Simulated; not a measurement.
# Hg2Pt2V2O8, a composed functional: a self-consistent calculation at fixed positions

Program: an electronic-structure code (development build), plane waves with its own PAW datasets. The cell is a known structure type with other elements put in, at an estimated volume. It was generated, and needn't be a real material.

## Input

Lengths are in Å, energies in eV and positions fractional. Keys for the starting density, mixing and convergence are left out.

```yaml
crystal:
  lattice:
    - [0.0, 5.533121, 0.0]
    - [4.934783, -2.76656, 0.0]
    - [0.562208, 0.0, -7.047655]
  atoms:
    - { symbol: Hg, position: [0.0005, 0.0, 0.5] }
    - { symbol: Hg, position: [0.9999, 0.0, 0.0] }
    - { symbol: Pt, position: [0.63863, 0.27806, 0.24478] }
    - { symbol: Pt, position: [0.36057, 0.72194, 0.75522] }
    - { symbol: V, position: [0.68256, 0.37192, 0.7516] }
    - { symbol: V, position: [0.31064, 0.62808, 0.2484] }
    - { symbol: O, position: [0.341, 0.282, 0.7685] }
    - { symbol: O, position: [0.059, 0.718, 0.2315] }
    - { symbol: O, position: [0.9223, 0.735, 0.738] }
    - { symbol: O, position: [0.1873, 0.265, 0.262] }
    - { symbol: O, position: [0.4965, 0.751, 0.4481] }
    - { symbol: O, position: [0.7455, 0.249, 0.5519] }
    - { symbol: O, position: [0.7728, 0.2396, 0.949] }
    - { symbol: O, position: [0.5332, 0.7604, 0.051] }
kpoints:
  mp_grid: { grid: [4, 4, 3], shift: [0.0, 0.5, 0.0] }
magnetization:
  spin_polarized: false
scf:
  occupations: { method: gaussian, width: 0.012 }
  lower_state_search: "off"
hamiltonian:
  pseudopotentials: { kind: paw }
  xc: { exchange: r2scan, correlation: pbe }
basis:
  ecutwfc: 500
```

## Result

- Free energy: -63097.2596 eV per cell, -4506.9471 eV per atom (its zero depends on the PAW datasets)
- Energy extrapolated to zero smearing: -63097.2591 eV per cell
- Valence electrons: 150
- k-points at the start of the run: 16
- Spin: not polarised

Electrons near each atom are the smooth valence density's integral over a sphere (radii in Å: Hg 1.40, Pt 1.40, V 1.40, O 0.95). The spheres may overlap, only waves up to 11 Å⁻¹ are summed, and the values aren't ionic charges.

| Atom | Electrons |
|---|---|
| Hg 1 | 18.56 |
| Hg 2 | 18.42 |
| Pt 3 | 16.60 |
| Pt 4 | 16.60 |
| V 5 | 14.42 |
| V 6 | 14.42 |
| O 7 | 5.71 |
| O 8 | 5.71 |
| O 9 | 5.72 |
| O 10 | 5.72 |
| O 11 | 5.69 |
| O 12 | 5.69 |
| O 13 | 5.71 |
| O 14 | 5.71 |

Long-wave Fourier components of the smooth valence density, as its integral over the cell times exp(-iG·r), in electrons:

| h k l | d, Å | Re | Im |
|---|---|---|---|
| 0 0 1 | 7.048 | 1.77 | 0.00 |
| 0 1 0 | 4.919 | 10.7 | 0.00 |
| 1 0 0 | 4.823 | 4.51 | 2.53 |
| 1 -1 0 | 4.823 | 4.51 | 2.53 |
| 0 1 1 | 4.193 | -6.15 | 0.00 |
| 1 0 1 | 4.054 | -4.83 | -1.25 |
| 1 -1 -1 | 4.054 | -4.83 | -1.25 |
| 1 0 -1 | 3.910 | 4.92 | 2.38 |
| 1 -1 1 | 3.910 | 4.92 | 2.38 |
| 0 1 -1 | 3.891 | 5.94 | 0.00 |
| 0 0 2 | 3.524 | -18.4 | 0.00 |
| 0 1 2 | 2.979 | 44.9 | 0.00 |
| 1 0 2 | 2.900 | 33.3 | 13.3 |
| 1 -1 -2 | 2.900 | 33.3 | 13.3 |

This state isn't known to be the ground state.
